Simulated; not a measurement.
# F6FeSnCo, PBE: a self-consistent calculation at fixed positions

Program: an electronic-structure code (development build), plane waves with its own PAW datasets. The cell is a crystal's, with a point defect. It was generated, and needn't be a real material.

## Input

Lengths are in Å, energies in eV and positions fractional. Keys for the starting density, mixing and convergence are left out.

```yaml
crystal:
  lattice:
    - [5.309633, -0.00558, -0.007158]
    - [-2.659649, 4.605233, 0.009851]
    - [-2.662794, 1.54338, 4.719532]
  atoms:
    - { symbol: F, position: [0.416738, 0.963315, 0.26884] }
    - { symbol: F, position: [0.017464, 0.199273, 0.24747] }
    - { symbol: F, position: [0.795574, 0.586731, 0.245568] }
    - { symbol: F, position: [0.571483, 0.000457, 0.756977] }
    - { symbol: F, position: [0.986319, 0.807297, 0.756107] }
    - { symbol: F, position: [0.19993, 0.431767, 0.750458] }
    - { symbol: Fe, position: [0.494758, 0.493533, 0.493407], spin: 4.0 }
    - { symbol: Sn, position: [0.009946, 0.015186, 0.010797] }
    - { symbol: Co, position: [0.853296, 0.217541, 0.422035], spin: 3.0 }
kpoints:
  mp_grid: { grid: [4, 4, 4], shift: [0.0, 0.5, 0.0] }
magnetization:
  spin_polarized: true
scf:
  occupations: { method: fermi_dirac, width: 0.0201 }
hamiltonian:
  pseudopotentials: { kind: paw }
  xc: pbe
total_charge: 1
basis:
  ecutwfc: 420
```

## Result

- Free energy: -20485.1032 eV per cell, -2276.1226 eV per atom (its zero depends on the PAW datasets)
- Energy extrapolated to zero smearing: -20485.0984 eV per cell
- Valence electrons: 88
- k-points at the start of the run: 32
- Spin: collinear
- Total spin moment of the cell: about 6.3 μB

Electrons near each atom are the smooth valence density's integral over a sphere (radii in Å: F 0.96, Fe 1.40, Sn 1.40, Co 1.39). The spheres may overlap, only waves up to 11 Å⁻¹ are summed, and the values aren't ionic charges. The spin moments are the program's own, from other spheres that don't overlap.

| Atom | Electrons | Spin moment, μB |
|---|---|---|
| F 1 | 6.71 | 0.04 |
| F 2 | 6.88 | 0.06 |
| F 3 | 6.75 | 0.05 |
| F 4 | 6.64 | 0.02 |
| F 5 | 6.64 | 0.03 |
| F 6 | 6.66 | 0.05 |
| Fe 7 | 14.62 | 3.31 |
| Sn 8 | 12.52 | 0.00 |
| Co 9 | 17.50 | 2.06 |

Long-wave Fourier components of the smooth valence density, as its integral over the cell times exp(-iG·r), in electrons:

| h k l | d, Å | Re | Im |
|---|---|---|---|
| 0 0 1 | 4.714 | -15.8 | -7.88 |
| 1 -1 -1 | 4.382 | 6.32 | -11.8 |
| 0 1 0 | 4.373 | 5.38 | -13.5 |
| 1 0 0 | 4.369 | 10.7 | 9.79 |
| 0 1 1 | 3.862 | 8.29 | 10.3 |
| 1 0 -1 | 3.855 | 5.54 | -5.17 |
| 1 -1 0 | 3.851 | 9.09 | 11.7 |
| 1 -1 -2 | 2.809 | 24.4 | 12.5 |
| 1 0 1 | 2.801 | 21.2 | -11.5 |
| 0 1 -1 | 2.800 | 25.2 | 11.2 |
| 1 -2 -1 | 2.659 | 17.0 | -0.81 |
| 2 -1 -1 | 2.655 | 13.3 | -4.98 |
| 1 1 0 | 2.654 | 15.2 | -6.45 |
| 0 1 2 | 2.413 | 2.10 | -6.59 |

This state isn't known to be the ground state.
